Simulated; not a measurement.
# Fe4BeTiSn2, r2SCAN: a self-consistent calculation at fixed positions

Program: an electronic-structure code (development build), plane waves with its own PAW datasets. The cell is a crystal's, with a point defect. It was generated, and needn't be a real material.

## Input

Lengths are in Å, energies in eV and positions fractional. Keys for the starting density, mixing and convergence are left out.

```yaml
crystal:
  lattice:
    - [-2.973811, -0.114762, 3.037506]
    - [3.058534, 0.008427, 3.12223]
    - [0.123189, 6.119895, -0.106335]
  atoms:
    - { symbol: Fe, position: [0.016999, 0.565716, 0.223667] }
    - { symbol: Fe, position: [0.550633, 0.895975, 0.73206] }
    - { symbol: Fe, position: [0.993679, 0.553048, 0.786484] }
    - { symbol: Fe, position: [0.488011, 0.965661, 0.218003] }
    - { symbol: Be, position: [0.000159, 0.03066, 0.515735] }
    - { symbol: Ti, position: [0.431816, 0.508525, 0.019802] }
    - { symbol: Sn, position: [0.01937, 0.016336, 0.023084] }
    - { symbol: Sn, position: [0.531448, 0.526535, 0.474582] }
kpoints:
  mp_grid: { grid: [4, 4, 3], shift: [0.5, 0.0, 0.0] }
magnetization:
  spin_polarized: false
scf:
  occupations: { method: gaussian, width: 0.0368 }
  lower_state_search: "off"
hamiltonian:
  pseudopotentials: { kind: paw }
  xc: r2scan
basis:
  ecutwfc: 500
```

## Result

- Free energy: -32612.2917 eV per cell, -4076.5365 eV per atom (its zero depends on the PAW datasets)
- Energy extrapolated to zero smearing: -32612.2897 eV per cell
- Valence electrons: 106
- k-points at the start of the run: 24
- Spin: not polarised

Electrons near each atom are the smooth valence density's integral over a sphere (radii in Å: Fe 1.40, Be 1.31, Ti 1.40, Sn 1.40). The spheres may overlap, only waves up to 11 Å⁻¹ are summed, and the values aren't ionic charges.

| Atom | Electrons |
|---|---|
| Fe 1 | 16.19 |
| Fe 2 | 15.93 |
| Fe 3 | 15.95 |
| Fe 4 | 16.16 |
| Be 5 | 1.52 |
| Ti 6 | 11.48 |
| Sn 7 | 12.85 |
| Sn 8 | 12.63 |

Long-wave Fourier components of the smooth valence density, as its integral over the cell times exp(-iG·r), in electrons:

| h k l | d, Å | Re | Im |
|---|---|---|---|
| 0 0 1 | 6.113 | 16.0 | -4.80 |
| 0 1 0 | 4.370 | -9.33 | 22.1 |
| 1 0 0 | 4.245 | -6.50 | -0.79 |
| 1 0 -1 | 3.578 | 20.8 | -8.63 |
| 0 1 1 | 3.563 | 2.21 | -1.50 |
| 0 1 -1 | 3.547 | 9.79 | 0.71 |
| 1 0 1 | 3.403 | 6.53 | -5.50 |
| 1 1 0 | 3.078 | -20.1 | -0.23 |
| 0 0 2 | 3.057 | -19.8 | -7.63 |
| 1 -1 0 | 3.013 | -16.2 | 6.65 |
| 1 1 -1 | 2.789 | -1.14 | 8.78 |
| 1 -1 -1 | 2.748 | 6.57 | -0.93 |
| 1 1 1 | 2.711 | 3.69 | 1.17 |
| 1 -1 1 | 2.660 | -6.33 | 2.87 |

This state isn't known to be the ground state.
